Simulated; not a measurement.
# Ag2S6Ta2, PBEsol: a self-consistent calculation at fixed positions

Program: an electronic-structure code (development build), plane waves with its own PAW datasets. The cell is strained, with displaced atoms. It was generated, and needn't be a real material.

## Input

Lengths are in Å, energies in eV and positions fractional. Keys for the starting density, mixing and convergence are left out.

```yaml
crystal:
  lattice:
    - [3.228633, -0.044481, -0.031199]
    - [1.706961, -7.318584, 0.046935]
    - [0.071619, 0.068922, -7.836748]
  atoms:
    - { symbol: Ag, position: [0.975189, 0.006117, 0.74249] }
    - { symbol: Ag, position: [0.005993, 0.004717, 0.245848] }
    - { symbol: S, position: [0.887171, 0.208277, 0.020709] }
    - { symbol: S, position: [0.114309, 0.788183, 0.518655] }
    - { symbol: S, position: [0.657921, 0.654372, 0.842942] }
    - { symbol: S, position: [0.316616, 0.354847, 0.332043] }
    - { symbol: Ta, position: [0.281243, 0.473795, 0.008022] }
    - { symbol: Ta, position: [0.722582, 0.533564, 0.511479] }
    - { symbol: S, position: [0.668277, 0.670543, 0.184793] }
    - { symbol: S, position: [0.323301, 0.343011, 0.684504] }
kpoints:
  mp_grid: { grid: [6, 3, 3], shift: [0.5, 0.5, 0.5] }
magnetization:
  spin_polarized: false
scf:
  occupations: { method: fermi_dirac }
  lower_state_search: "off"
hamiltonian:
  pseudopotentials: { kind: paw }
  xc: pbesol
total_charge: 1
basis:
  ecutwfc: 420
```

## Result

- Free energy: -39984.1788 eV per cell, -3998.4179 eV per atom (its zero depends on the PAW datasets)
- Energy extrapolated to zero smearing: -39984.1142 eV per cell
- Valence electrons: 99
- k-points at the start of the run: 27
- Spin: not polarised

Electrons near each atom are the smooth valence density's integral over a sphere (radii in Å: Ag 1.40, S 1.32, Ta 1.40). The spheres may overlap, only waves up to 11 Å⁻¹ are summed, and the values aren't ionic charges.

| Atom | Electrons |
|---|---|
| Ag 1 | 17.93 |
| Ag 2 | 17.93 |
| S 3 | 5.40 |
| S 4 | 5.44 |
| S 5 | 5.36 |
| S 6 | 5.33 |
| Ta 7 | 11.23 |
| Ta 8 | 11.24 |
| S 9 | 5.27 |
| S 10 | 5.30 |

Long-wave Fourier components of the smooth valence density, as its integral over the cell times exp(-iG·r), in electrons:

| h k l | d, Å | Re | Im |
|---|---|---|---|
| 0 0 1 | 7.835 | -0.07 | -0.02 |
| 0 1 0 | 7.293 | 3.97 | -0.25 |
| 0 1 -1 | 5.386 | 0.06 | -5.29 |
| 0 1 1 | 5.292 | -0.55 | -5.79 |
| 0 0 2 | 3.917 | -13.9 | -4.85 |
| 0 2 0 | 3.647 | 31.8 | -2.36 |
| 0 1 -2 | 3.477 | -36.6 | 3.06 |
| 0 1 2 | 3.426 | -36.7 | -0.09 |
| 0 2 -1 | 3.329 | -0.56 | -2.95 |
| 0 2 1 | 3.284 | -0.14 | -2.27 |
| 1 1 0 | 3.169 | 25.4 | 0.63 |
| 1 0 0 | 3.134 | 22.2 | 1.24 |
| 1 1 1 | 2.953 | -1.70 | 5.87 |
| 1 0 1 | 2.932 | -3.13 | -5.59 |

This state isn't known to be the ground state.
